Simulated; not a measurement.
# O2S2La2Cu2, PBE +U: a self-consistent calculation at fixed positions

Program: an electronic-structure code (development build), plane waves with its own PAW datasets. The cell is strained, with displaced atoms. It was generated, and needn't be a real material. It carries a charge of +1 e.

## Input

Lengths are in Å, energies in eV and positions fractional. Keys for the starting density, mixing and convergence are left out.

```yaml
crystal:
  lattice:
    - [3.954328, 0.020677, 0.021765]
    - [0.020677, 4.034043, 0.035953]
    - [0.046388, 0.076629, 8.429982]
  atoms:
    - { symbol: O, position: [0.25778, 0.730145, 0.98758] }
    - { symbol: O, position: [0.737064, 0.270997, 0.98646] }
    - { symbol: S, position: [0.250525, 0.225481, 0.666856] }
    - { symbol: S, position: [0.745328, 0.730731, 0.333216] }
    - { symbol: La, position: [0.257737, 0.265005, 0.155514] }
    - { symbol: La, position: [0.771461, 0.76913, 0.848273] }
    - { symbol: Cu, position: [0.253439, 0.755694, 0.486767] }
    - { symbol: Cu, position: [0.717179, 0.265101, 0.502713] }
kpoints:
  mp_grid: { grid: [5, 5, 2], shift: [0.0, 0.0, 0.0] }
magnetization:
  spin_polarized: true
scf:
  occupations: { method: fermi_dirac, width: 0.0547 }
hamiltonian:
  pseudopotentials: { kind: paw }
  xc: pbe
  hubbard:
    projectors: all-electron-ortho-atomic
    sites: [{ species: Cu, l: d, u_eff: 6.84 }]
total_charge: 1
basis:
  ecutwfc: 420
```

## Result

- Free energy: -28709.8509 eV per cell, -3588.7314 eV per atom (its zero depends on the PAW datasets)
- Energy extrapolated to zero smearing: -28709.8288 eV per cell
- Valence electrons: 83
- k-points at the start of the run: 26
- Spin: collinear, with every site's spin moment under 0.01 μB

Electrons near each atom are the smooth valence density's integral over a sphere (radii in Å: O 0.95, S 1.32, La 1.40, Cu 1.40). The spheres may overlap, only waves up to 11 Å⁻¹ are summed, and the values aren't ionic charges.

| Atom | Electrons |
|---|---|
| O 1 | 5.67 |
| O 2 | 5.66 |
| S 3 | 5.26 |
| S 4 | 5.33 |
| La 5 | 8.17 |
| La 6 | 8.32 |
| Cu 7 | 18.53 |
| Cu 8 | 18.54 |

Long-wave Fourier components of the smooth valence density, as the integral over the cell of the density times exp(-iG·r), in electrons:

| h k l | d, Å | Re | Im |
|---|---|---|---|
| 0 0 1 | 8.429 | -19.4 | -0.34 |
| 0 0 2 | 4.214 | 34.7 | 4.05 |
| 0 1 0 | 4.033 | -2.02 | 0.12 |
| 1 0 0 | 3.954 | -3.95 | -0.36 |
| 0 1 1 | 3.664 | -1.58 | 1.72 |
| 0 1 -1 | 3.613 | 0.88 | -1.49 |
| 1 0 1 | 3.595 | -1.11 | 1.16 |
| 1 0 -1 | 3.565 | 7.52 | -0.42 |
| 0 1 2 | 2.940 | -16.5 | 0.14 |
| 1 0 2 | 2.899 | -12.4 | 0.57 |
| 0 1 -2 | 2.888 | 12.0 | -0.11 |
| 1 0 -2 | 2.868 | 4.43 | -0.53 |
| 1 1 0 | 2.838 | 25.3 | 1.60 |
| 0 0 3 | 2.809 | -21.8 | -0.44 |

This state isn't known to be the ground state.
